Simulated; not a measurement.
# Ce3GaBr3, PBE: a self-consistent calculation at fixed positions

Program: an electronic-structure code (development build), plane waves with its own PAW datasets. The cell matches entry 8102915 of the Crystallography Open Database, at 1.047 times its volume per atom.

## Input

Lengths are in Å, energies in eV and positions fractional. Keys for the starting density, mixing and convergence are left out.

```yaml
crystal:
  lattice:
    - [6.097146, 0.0, 0.0]
    - [0.0, 6.097146, 0.0]
    - [0.0, 0.0, 6.097146]
  atoms:
    - { symbol: Ce, position: [0.5, 0.5, 0.0] }
    - { symbol: Ce, position: [0.0, 0.5, 0.5] }
    - { symbol: Ce, position: [0.5, 0.0, 0.5] }
    - { symbol: Ga, position: [0.5, 0.5, 0.5] }
    - { symbol: Br, position: [0.5, 0.0, 0.0] }
    - { symbol: Br, position: [0.0, 0.5, 0.0] }
    - { symbol: Br, position: [0.0, 0.0, 0.5] }
kpoints:
  mp_grid: { grid: [3, 3, 3], shift: [0.5, 0.5, 0.5] }
magnetization:
  spin_polarized: false
scf:
  occupations: { method: fermi_dirac, width: 0.0231 }
  lower_state_search: "off"
hamiltonian:
  pseudopotentials: { kind: paw }
  xc: pbe
basis:
  ecutwfc: 420
```

## Result

- Free energy: -31867.3655 eV per cell, -4552.4808 eV per atom (its zero depends on the PAW datasets)
- Energy extrapolated to zero smearing: -31867.3315 eV per cell
- Valence electrons: 70
- k-points at the start of the run: 4
- Spin: not polarised

Electrons near each atom are the smooth valence density's integral over a sphere (radii in Å: Ce 1.40, Ga 1.40, Br 1.40). The spheres may overlap, only waves up to 11 Å⁻¹ are summed, and the values aren't ionic charges.

| Atom | Electrons |
|---|---|
| Ce 1 | 9.30 |
| Ce 2 | 9.30 |
| Ce 3 | 9.30 |
| Ga 4 | 12.09 |
| Br 5 | 6.13 |
| Br 6 | 6.13 |
| Br 7 | 6.13 |

Long-wave Fourier components of the smooth valence density, as its integral over the cell times exp(-iG·r), in electrons:

| h k l | d, Å | Re | Im |
|---|---|---|---|
| 0 0 1 | 6.097 | -15.5 | 0.00 |
| 0 1 0 | 6.097 | -15.5 | 0.00 |
| 1 0 0 | 6.097 | -15.5 | 0.00 |
| 0 1 1 | 4.311 | -0.79 | 0.00 |
| 0 1 -1 | 4.311 | -0.79 | 0.00 |
| 1 0 1 | 4.311 | -0.79 | 0.00 |
| 1 0 -1 | 4.311 | -0.79 | 0.00 |
| 1 1 0 | 4.311 | -0.79 | 0.00 |
| 1 -1 0 | 4.311 | -0.79 | 0.00 |
| 1 1 1 | 3.520 | -3.55 | 0.00 |
| 1 1 -1 | 3.520 | -3.55 | 0.00 |
| 1 -1 1 | 3.520 | -3.55 | 0.00 |
| 1 -1 -1 | 3.520 | -3.55 | 0.00 |
| 0 0 2 | 3.049 | 32.0 | 0.00 |

This state isn't known to be the ground state.
